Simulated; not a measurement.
# Mn2, PBEsol with spin-orbit coupling: a self-consistent calculation at fixed positions

Program: an electronic-structure code (development build), plane waves with its own PAW datasets. The cell is a known structure type with other elements put in, at an estimated volume. It was generated, and needn't be a real material.

## Input

Lengths are in Å, energies in eV and positions fractional. Keys for the starting density, mixing and convergence are left out.

```yaml
crystal:
  lattice:
    - [2.73646348, 0.08104998, -0.05183773]
    - [-1.25898588, 2.21457092, 0.07784586]
    - [-0.01935124, -0.03776055, 4.56241844]
  atoms:
    - { symbol: Mn, position: [0.304667713, 0.668734549, 0.243729363], spin: 3.87, spin_axis: [0.0, 0.0, 1.0] }
    - { symbol: Mn, position: [0.684381859, 0.312457249, 0.734208869], spin: 3.87, spin_axis: [1.0, 0.0, 0.0] }
kpoints:
  mp_grid: { grid: [7, 8, 4], shift: [0.5, 0.5, 0.0] }
magnetization:
  noncollinear: true
  spin_orbit: true
scf:
  occupations: { method: fermi_dirac, width: 0.0688 }
hamiltonian:
  pseudopotentials: { kind: paw_fr }
  xc: pbesol
basis:
  ecutwfc: 420
```

## Result

The moments were held by a constraint that the input above leaves out: spin_locking {"lock_directions": true}.

- Free energy: -7736.5389 eV per cell, -3868.2694 eV per atom (its zero depends on the PAW datasets)
- Energy extrapolated to zero smearing: -7736.5059 eV per cell
- Valence electrons: 30
- k-points at the start of the run: 224
- Spin: spinor wavefunctions
- Total spin moment of the cell: about (2.5, 0.0, 2.5) μB

Electrons near each atom are the smooth valence density's integral over a sphere (radii in Å: Mn 1.40). The spheres may overlap, only waves up to 11 Å⁻¹ are summed, and the values aren't ionic charges. The spin moments are the program's own, under a smooth weight round each atom that overlaps its neighbours', so an atom can show some of a neighbour's spin and they needn't add up to the total.

| Atom | Electrons | Spin moment (x, y, z), μB |
|---|---|---|
| Mn 1 | 14.46 | 0.01, 0.00, 2.34 |
| Mn 2 | 14.46 | 2.34, 0.00, 0.01 |

Long-wave Fourier components of the smooth valence density, as its integral over the cell times exp(-iG·r), in electrons:

| h k l | d, Å | Re | Im |
|---|---|---|---|
| 0 0 1 | 4.561 | -0.76 | -0.05 |
| 1 0 0 | 2.419 | -6.56 | -0.23 |
| 0 0 2 | 2.280 | -16.7 | -2.33 |
| 1 -1 0 | 2.257 | -11.3 | 0.28 |
| 0 1 0 | 2.251 | -7.25 | -0.43 |
| 1 0 -1 | 2.148 | 15.0 | -0.52 |
| 1 0 1 | 2.126 | -14.4 | -1.50 |
| 1 -1 -1 | 2.046 | -10.8 | 1.02 |
| 0 1 1 | 2.032 | 13.7 | 1.77 |
| 0 1 -1 | 2.006 | -13.2 | 0.14 |
| 1 -1 1 | 2.000 | 11.2 | 0.50 |
| 1 0 -2 | 1.670 | 3.80 | -0.40 |
| 1 0 2 | 1.649 | 5.01 | 0.88 |
| 1 -1 -2 | 1.628 | 8.32 | -1.37 |
